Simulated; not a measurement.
# Si5Ag4Li6Ti, a composed functional: a self-consistent calculation at fixed positions

Program: an electronic-structure code (development build), plane waves with its own PAW datasets. The cell is a crystal's, with a point defect. It was generated, and needn't be a real material.

## Input

Lengths are in Å, energies in eV and positions fractional. Keys for the starting density, mixing and convergence are left out.

```yaml
crystal:
  lattice:
    - [6.299513, -0.044208, -0.031377]
    - [-0.044208, 5.88224, 0.047863]
    - [-0.031942, 0.048725, 6.210749]
  atoms:
    - { symbol: Si, position: [0.253432, 0.253056, 0.268099] }
    - { symbol: Si, position: [0.278891, 0.243059, 0.748834] }
    - { symbol: Si, position: [0.737344, 0.76152, 0.781178] }
    - { symbol: Si, position: [0.754532, 0.766353, 0.235982] }
    - { symbol: Ag, position: [0.022037, 0.01439, 0.019951] }
    - { symbol: Ag, position: [0.488093, 0.017184, 0.541499] }
    - { symbol: Ag, position: [0.486597, 0.505046, 0.039101] }
    - { symbol: Ag, position: [0.038486, 0.451625, 0.482723] }
    - { symbol: Li, position: [0.004177, 0.96071, 0.481058] }
    - { symbol: Li, position: [0.48575, 0.013057, 0.972765] }
    - { symbol: Li, position: [0.486516, 0.504485, 0.507157] }
    - { symbol: Li, position: [0.002366, 0.453198, 0.029703] }
    - { symbol: Si, position: [0.194457, 0.78189, 0.278252] }
    - { symbol: Ti, position: [0.770863, 0.282771, 0.749115] }
    - { symbol: Li, position: [0.782988, 0.221133, 0.222989] }
    - { symbol: Li, position: [0.252977, 0.809978, 0.763729] }
kpoints:
  mp_grid: { grid: [3, 3, 3], shift: [0.5, 0.5, 0.5] }
magnetization:
  spin_polarized: false
scf:
  occupations: { method: fermi_dirac }
  lower_state_search: "off"
hamiltonian:
  pseudopotentials: { kind: paw }
  xc:
    exchange: { pbe: { weight: 1.0, kappa: 0.745, mu: 0.166 } }
    correlation: { pbe: { weight: 1.0, beta: 0.0701 } }
basis:
  ecutwfc: 420
```

## Result

- Free energy: -37017.6055 eV per cell, -2313.6003 eV per atom (its zero depends on the PAW datasets)
- Energy extrapolated to zero smearing: -37017.4894 eV per cell
- Valence electrons: 126
- k-points at the start of the run: 14
- Spin: not polarised

Electrons near each atom are the smooth valence density's integral over a sphere (radii in Å: Si 1.40, Ag 1.40, Li 1.40, Ti 1.40). The spheres may overlap, only waves up to 11 Å⁻¹ are summed, and the values aren't ionic charges.

| Atom | Electrons |
|---|---|
| Si 1 | 3.56 |
| Si 2 | 3.50 |
| Si 3 | 3.19 |
| Si 4 | 3.17 |
| Ag 5 | 18.47 |
| Ag 6 | 18.39 |
| Ag 7 | 18.24 |
| Ag 8 | 18.45 |
| Li 9 | 3.32 |
| Li 10 | 3.16 |
| Li 11 | 2.98 |
| Li 12 | 3.11 |
| Si 13 | 3.46 |
| Ti 14 | 10.84 |
| Li 15 | 3.10 |
| Li 16 | 3.05 |

Long-wave Fourier components of the smooth valence density, as its integral over the cell times exp(-iG·r), in electrons:

| h k l | d, Å | Re | Im |
|---|---|---|---|
| 1 0 0 | 6.299 | 1.59 | -2.14 |
| 0 0 1 | 6.210 | 0.53 | 3.56 |
| 0 1 0 | 5.881 | 1.08 | -15.6 |
| 1 0 -1 | 4.444 | 7.52 | 8.51 |
| 1 0 1 | 4.400 | -7.24 | -2.82 |
| 1 -1 0 | 4.330 | -4.23 | 4.39 |
| 0 1 1 | 4.304 | 7.02 | 10.1 |
| 1 1 0 | 4.268 | 6.26 | -6.14 |
| 0 1 -1 | 4.237 | -6.17 | -1.84 |
| 1 -1 -1 | 3.583 | 41.5 | 11.5 |
| 1 1 1 | 3.525 | 49.6 | -4.69 |
| 1 -1 1 | 3.521 | 47.9 | -17.3 |
| 1 1 -1 | 3.510 | 42.9 | -1.86 |
| 2 0 0 | 3.149 | 40.7 | -2.57 |

This state isn't known to be the ground state.
